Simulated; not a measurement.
# Eu4H8, a composed functional: a self-consistent calculation at fixed positions

Program: an electronic-structure code (development build), plane waves with its own PAW datasets. The cell matches entry 1521434 of the Crystallography Open Database, at 1.012 times its volume per atom.

## Input

Lengths are in Å, energies in eV and positions fractional. Keys for the starting density, mixing and convergence are left out.

```yaml
crystal:
  lattice:
    - [6.264884, 0.0, 0.0]
    - [0.0, 3.811749, 0.0]
    - [0.0, 0.0, 7.225855]
  atoms:
    - { symbol: Eu, position: [0.26, 0.25, 0.3873] }
    - { symbol: Eu, position: [0.24, 0.75, 0.8873] }
    - { symbol: Eu, position: [0.76, 0.25, 0.1127] }
    - { symbol: Eu, position: [0.74, 0.75, 0.6127] }
    - { symbol: H, position: [0.0284, 0.25, 0.6785] }
    - { symbol: H, position: [0.4716, 0.75, 0.1785] }
    - { symbol: H, position: [0.5284, 0.25, 0.8215] }
    - { symbol: H, position: [0.9716, 0.75, 0.3215] }
    - { symbol: H, position: [0.1444, 0.25, 0.0721] }
    - { symbol: H, position: [0.3556, 0.75, 0.5721] }
    - { symbol: H, position: [0.6444, 0.25, 0.4279] }
    - { symbol: H, position: [0.8556, 0.75, 0.9279] }
kpoints:
  mp_grid: { grid: [3, 5, 3], shift: [0.0, 0.0, 0.0] }
magnetization:
  spin_polarized: false
scf:
  occupations: { method: fermi_dirac }
  lower_state_search: "off"
hamiltonian:
  pseudopotentials: { kind: paw }
  xc:
    exchange: { pbe: { weight: 1.0, kappa: 1.262, mu: 0.2744 } }
    correlation: lyp
basis:
  ecutwfc: 420
```

## Result

- Free energy: -35441.0355 eV per cell, -2953.4196 eV per atom (its zero depends on the PAW datasets)
- Energy extrapolated to zero smearing: -35440.3821 eV per cell
- Valence electrons: 76
- k-points at the start of the run: 12
- Spin: not polarised

Electrons near each atom are the smooth valence density's integral over a sphere (radii in Å: Eu 1.40, H 0.66). The spheres may overlap, only waves up to 11 Å⁻¹ are summed, and the values aren't ionic charges.

| Atom | Electrons |
|---|---|
| Eu 1 | 14.74 |
| Eu 2 | 14.74 |
| Eu 3 | 14.74 |
| Eu 4 | 14.74 |
| H 5 | 0.65 |
| H 6 | 0.65 |
| H 7 | 0.65 |
| H 8 | 0.65 |
| H 9 | 0.70 |
| H 10 | 0.70 |
| H 11 | 0.70 |
| H 12 | 0.70 |

Long-wave Fourier components of the smooth valence density, as its integral over the cell times exp(-iG·r), in electrons:

| h k l | d, Å | Re | Im |
|---|---|---|---|
| 1 0 1 | 4.734 | 3.05 | 0.00 |
| 1 0 -1 | 4.734 | 3.05 | 0.00 |
| 0 0 2 | 3.613 | 6.96 | 0.00 |
| 0 1 1 | 3.371 | -26.2 | 0.00 |
| 0 1 -1 | 3.371 | 26.2 | 0.00 |
| 2 0 0 | 3.132 | -37.6 | 0.00 |
| 1 0 2 | 3.130 | 37.1 | 0.00 |
| 1 0 -2 | 3.130 | -37.1 | 0.00 |
| 1 1 1 | 2.969 | 27.1 | 0.00 |
| 1 1 -1 | 2.969 | 27.1 | 0.00 |
| 1 -1 1 | 2.969 | -27.1 | 0.00 |
| 1 -1 -1 | 2.969 | -27.1 | 0.00 |
| 2 0 1 | 2.874 | 2.69 | 0.00 |
| 2 0 -1 | 2.874 | -2.69 | 0.00 |

This state isn't known to be the ground state.
